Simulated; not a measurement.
# H4Se2V2Ni4, PBE: a self-consistent calculation at fixed positions

Program: an electronic-structure code (development build), plane waves with its own PAW datasets. The cell is a stack of two films. It was generated, and needn't be a real material.

## Input

Lengths are in Å, energies in eV and positions fractional. Keys for the starting density, mixing and convergence are left out.

```yaml
crystal:
  lattice:
    - [4.355568, -0.039757, -0.027181]
    - [-1.820419, 3.521207, 0.007664]
    - [-0.078013, -0.012541, 12.532727]
  atoms:
    - { symbol: H, position: [0.275073, 0.247212, 0.196878] }
    - { symbol: H, position: [0.01779, 0.625762, 0.509098] }
    - { symbol: H, position: [0.952442, 0.625593, 0.060472] }
    - { symbol: H, position: [0.654318, 0.944411, 0.346952] }
    - { symbol: Se, position: [0.629046, 0.992218, 0.148513] }
    - { symbol: Se, position: [0.319623, 0.260784, 0.44141] }
    - { symbol: V, position: [0.250875, 0.679588, 0.652101] }
    - { symbol: V, position: [0.061443, 0.603441, 0.8392] }
    - { symbol: Ni, position: [0.861356, 0.026473, 0.714674] }
    - { symbol: Ni, position: [0.647338, 0.840111, 0.895907] }
    - { symbol: Ni, position: [0.42202, 0.230553, 0.774985] }
    - { symbol: Ni, position: [0.236119, 0.161233, 0.974971] }
kpoints:
  mp_grid: { grid: [5, 5, 2], shift: [0.0, 0.0, 0.0] }
magnetization:
  spin_polarized: false
scf:
  occupations: { method: fermi_dirac }
  lower_state_search: "off"
hamiltonian:
  pseudopotentials: { kind: paw }
  xc: pbe
basis:
  ecutwfc: 420
```

## Result

- Free energy: -40176.2724 eV per cell, -3348.0227 eV per atom (its zero depends on the PAW datasets)
- Energy extrapolated to zero smearing: -40176.0829 eV per cell
- Valence electrons: 134
- k-points at the start of the run: 26
- Spin: not polarised

Electrons near each atom are the smooth valence density's integral over a sphere (radii in Å: H 0.66, Se 1.40, V 1.40, Ni 1.38). The spheres may overlap, only waves up to 11 Å⁻¹ are summed, and the values aren't ionic charges.

| Atom | Electrons |
|---|---|
| H 1 | 0.43 |
| H 2 | 0.51 |
| H 3 | 0.45 |
| H 4 | 0.42 |
| Se 5 | 14.55 |
| Se 6 | 14.53 |
| V 7 | 12.02 |
| V 8 | 12.33 |
| Ni 9 | 17.77 |
| Ni 10 | 17.64 |
| Ni 11 | 17.87 |
| Ni 12 | 17.28 |

Long-wave Fourier components of the smooth valence density, as its integral over the cell times exp(-iG·r), in electrons:

| h k l | d, Å | Re | Im |
|---|---|---|---|
| 0 0 1 | 12.532 | 24.2 | 49.0 |
| 0 0 2 | 6.266 | -12.7 | 14.4 |
| 0 0 3 | 4.177 | -8.29 | -17.0 |
| 1 0 0 | 3.851 | -15.1 | -14.0 |
| 1 0 -1 | 3.693 | -10.1 | 2.63 |
| 1 0 1 | 3.668 | -0.61 | 17.2 |
| 1 -1 0 | 3.544 | 16.4 | 11.7 |
| 0 1 0 | 3.504 | 31.0 | -13.7 |
| 1 -1 -1 | 3.418 | 3.13 | -0.52 |
| 1 -1 1 | 3.403 | 0.39 | 9.71 |
| 0 1 -1 | 3.377 | 20.8 | 2.13 |
| 0 1 1 | 3.373 | 12.2 | 7.79 |
| 1 0 -2 | 3.298 | -9.94 | -14.4 |
| 1 0 2 | 3.263 | 8.06 | -23.7 |

This state isn't known to be the ground state.
